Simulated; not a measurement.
# LaS3, a composed functional: a self-consistent calculation at fixed positions

Program: an electronic-structure code (development build), plane waves with its own PAW datasets. The cell is a known structure type with other elements put in, at an estimated volume. It was generated, and needn't be a real material.

## Input

Lengths are in Å, energies in eV and positions fractional. Keys for the starting density, mixing and convergence are left out.

```yaml
crystal:
  lattice:
    - [4.54485, 0.0, 0.0]
    - [0.0, 4.54485, 0.0]
    - [0.0, 0.0, 4.54485]
  atoms:
    - { symbol: La, position: [0.0, 0.0, 0.0] }
    - { symbol: S, position: [0.0, 0.5, 0.5] }
    - { symbol: S, position: [0.5, 0.0, 0.5] }
    - { symbol: S, position: [0.5, 0.5, 0.0] }
kpoints:
  mp_grid: { grid: [4, 4, 4], shift: [0.5, 0.5, 0.5] }
magnetization:
  spin_polarized: false
scf:
  occupations: { method: fermi_dirac, width: 0.0536 }
  lower_state_search: "off"
hamiltonian:
  pseudopotentials: { kind: paw }
  xc: { exchange: { rpbe: 0.76, slater: 0.24 }, correlation: pbe }
basis:
  ecutwfc: 420
```

## Result

- Free energy: -8881.6802 eV per cell, -2220.4201 eV per atom (its zero depends on the PAW datasets)
- Energy extrapolated to zero smearing: -8881.6561 eV per cell
- Valence electrons: 29
- k-points at the start of the run: 4
- Spin: not polarised

Electrons near each atom are the smooth valence density's integral over a sphere (radii in Å: La 1.40, S 1.32). The spheres may overlap, only waves up to 11 Å⁻¹ are summed, and the values aren't ionic charges.

| Atom | Electrons |
|---|---|
| La 1 | 8.04 |
| S 2 | 5.02 |
| S 3 | 5.02 |
| S 4 | 5.02 |

Long-wave Fourier components of the smooth valence density, as its integral over the cell times exp(-iG·r), in electrons:

| h k l | d, Å | Re | Im |
|---|---|---|---|
| 0 0 1 | 4.545 | 2.44 | 0.00 |
| 0 1 0 | 4.545 | 2.44 | 0.00 |
| 1 0 0 | 4.545 | 2.44 | 0.00 |
| 0 1 1 | 3.214 | 1.48 | 0.00 |
| 0 1 -1 | 3.214 | 1.48 | 0.00 |
| 1 0 1 | 3.214 | 1.48 | 0.00 |
| 1 0 -1 | 3.214 | 1.48 | 0.00 |
| 1 1 0 | 3.214 | 1.48 | 0.00 |
| 1 -1 0 | 3.214 | 1.48 | 0.00 |
| 1 1 1 | 2.624 | 8.92 | 0.00 |
| 1 1 -1 | 2.624 | 8.92 | 0.00 |
| 1 -1 1 | 2.624 | 8.92 | 0.00 |
| 1 -1 -1 | 2.624 | 8.92 | 0.00 |
| 0 0 2 | 2.272 | 6.01 | 0.00 |

This state isn't known to be the ground state.
